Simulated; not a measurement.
# Ir3Ce3B9, a composed functional: a self-consistent calculation at fixed positions

Program: an electronic-structure code (development build), plane waves with its own PAW datasets. The cell is a slab in vacuum. It was generated, and needn't be a real material.

## Input

Lengths are in Å, energies in eV and positions fractional. Keys for the starting density, mixing and convergence are left out.

```yaml
crystal:
  lattice:
    - [5.12867, 0.0, 0.0]
    - [1.42647, 3.549077, 0.0]
    - [0.0, 0.0, 26.68773633]
  atoms:
    - { symbol: Ir, position: [0.243927, 0.870774, 0.40568661] }
    - { symbol: Ir, position: [0.566459, 0.720387, 0.53777994] }
    - { symbol: Ir, position: [0.899258, 0.538952, 0.66878753] }
    - { symbol: Ce, position: [0.369661, 0.330376, 0.31849835] }
    - { symbol: Ce, position: [0.690259, 0.150715, 0.44907493] }
    - { symbol: Ce, position: [0.014531, 0.994298, 0.57974249] }
    - { symbol: B, position: [0.63183, 0.68742, 0.37622044] }
    - { symbol: B, position: [0.95938, 0.536041, 0.50946288] }
    - { symbol: B, position: [0.289906, 0.360559, 0.64018711] }
    - { symbol: B, position: [0.084302, 0.461069, 0.42189282] }
    - { symbol: B, position: [0.404272, 0.295949, 0.54932704] }
    - { symbol: B, position: [0.718551, 0.138835, 0.68150165] }
    - { symbol: B, position: [0.929237, 0.03406, 0.3522575] }
    - { symbol: B, position: [0.25867, 0.862497, 0.48286242] }
    - { symbol: B, position: [0.567786, 0.722116, 0.61567161] }
kpoints:
  mp_grid: { grid: [4, 5, 1], shift: [0.0, 0.5, 0.0] }
magnetization:
  spin_polarized: false
scf:
  occupations: { method: fermi_dirac }
  lower_state_search: standard
hamiltonian:
  pseudopotentials: { kind: paw }
  xc: { exchange: r2scan, correlation: pbesol }
efield:
  axis: 3
  dipole_correction: true
  amplitude: 0.003
basis:
  ecutwfc: 500
```

## Result

- Free energy: -57095.7626 eV per cell, -3806.3842 eV per atom (its zero depends on the PAW datasets)
- Energy extrapolated to zero smearing: -57095.5528 eV per cell
- Valence electrons: 114
- k-points at the start of the run: 11
- Spin: not polarised

Electrons near each atom are the smooth valence density's integral over a sphere (radii in Å: Ir 1.40, Ce 1.40, B 1.15). The spheres may overlap, only waves up to 11 Å⁻¹ are summed, and the values aren't ionic charges.

| Atom | Electrons |
|---|---|
| Ir 1 | 16.82 |
| Ir 2 | 16.83 |
| Ir 3 | 16.30 |
| Ce 4 | 9.31 |
| Ce 5 | 9.46 |
| Ce 6 | 9.45 |
| B 7 | 2.79 |
| B 8 | 2.80 |
| B 9 | 2.64 |
| B 10 | 2.85 |
| B 11 | 2.89 |
| B 12 | 2.59 |
| B 13 | 2.60 |
| B 14 | 2.91 |
| B 15 | 2.75 |

Long-wave Fourier components of the smooth valence density, as its integral over the cell times exp(-iG·r), in electrons:

| h k l | d, Å | Re | Im |
|---|---|---|---|
| 0 0 1 | 26.688 | -85.8 | 2.36 |
| 0 0 2 | 13.344 | 26.9 | -1.60 |
| 0 0 3 | 8.896 | 14.4 | -2.22 |
| 0 0 4 | 6.672 | -17.1 | 4.54 |
| 0 0 5 | 5.338 | 0.96 | 0.08 |
| 1 0 0 | 4.759 | -1.53 | 0.54 |
| 1 0 1 | 4.685 | -13.2 | 11.5 |
| 1 0 -1 | 4.685 | 21.6 | -11.8 |
| 1 0 2 | 4.482 | 9.29 | -9.32 |
| 1 0 -2 | 4.482 | -29.2 | 9.95 |
| 0 0 6 | 4.448 | 4.20 | -11.4 |
| 1 0 3 | 4.196 | 6.62 | -7.41 |
| 1 0 -3 | 4.196 | 20.4 | 1.17 |
| 1 0 4 | 3.874 | -16.0 | 24.3 |

This state isn't known to be the ground state.
